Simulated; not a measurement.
# PdFe, PBE: a self-consistent calculation at fixed positions

Program: an electronic-structure code (development build), plane waves with its own PAW datasets. The cell is a known structure type with other elements put in, then strained and with its atoms displaced. It was generated, and needn't be a real material.

## Input

Lengths are in Å, energies in eV and positions fractional. Keys for the starting density, mixing and convergence are left out.

```yaml
crystal:
  lattice:
    - [3.053893, -0.001948, 0.010324]
    - [-0.001948, 3.026035, -0.00402]
    - [0.010324, -0.00402, 3.042329]
  atoms:
    - { symbol: Pd, position: [0.508054, 0.445837, 0.462725] }
    - { symbol: Fe, position: [0.006058, 0.022562, 0.957585] }
kpoints:
  mp_grid: { grid: [6, 6, 6], shift: [0.0, 0.5, 0.0] }
magnetization:
  spin_polarized: false
scf:
  occupations: { method: fermi_dirac }
  lower_state_search: "off"
hamiltonian:
  pseudopotentials: { kind: paw }
  xc: pbe
basis:
  ecutwfc: 420
```

## Result

- Free energy: -11452.1492 eV per cell, -5726.0746 eV per atom (its zero depends on the PAW datasets)
- Energy extrapolated to zero smearing: -11452.0589 eV per cell
- Valence electrons: 34
- k-points at the start of the run: 108
- Spin: not polarised

Electrons near each atom are the smooth valence density's integral over a sphere (radii in Å: Pd 1.40, Fe 1.40). The spheres may overlap, only waves up to 11 Å⁻¹ are summed, and the values aren't ionic charges.

| Atom | Electrons |
|---|---|
| Pd 1 | 17.42 |
| Fe 2 | 15.63 |

Long-wave Fourier components of the smooth valence density, as the integral over the cell of the density times exp(-iG·r), in electrons:

| h k l | d, Å | Re | Im |
|---|---|---|---|
| 1 0 0 | 3.054 | -0.25 | 0.16 |
| 0 0 1 | 3.042 | -0.33 | 0.31 |
| 0 1 0 | 3.026 | 0.33 | -5.56 |
| 1 0 1 | 2.163 | 16.9 | 3.54 |
| 1 -1 0 | 2.151 | 16.5 | -2.18 |
| 0 1 -1 | 2.148 | 16.3 | -2.69 |
| 1 1 0 | 2.148 | 16.6 | 0.73 |
| 1 0 -1 | 2.148 | 16.4 | -4.97 |
| 0 1 1 | 2.143 | 15.7 | 5.52 |
| 1 -1 1 | 1.762 | 0.96 | 3.58 |
| 1 1 1 | 1.757 | 2.15 | -2.33 |
| 1 1 -1 | 1.752 | 0.69 | -3.47 |
| 1 -1 -1 | 1.751 | 2.41 | 2.26 |
| 2 0 0 | 1.527 | 10.5 | -0.91 |

This state isn't known to be the ground state. Spin polarisation was switched off, and a magnetic state may lie much lower.
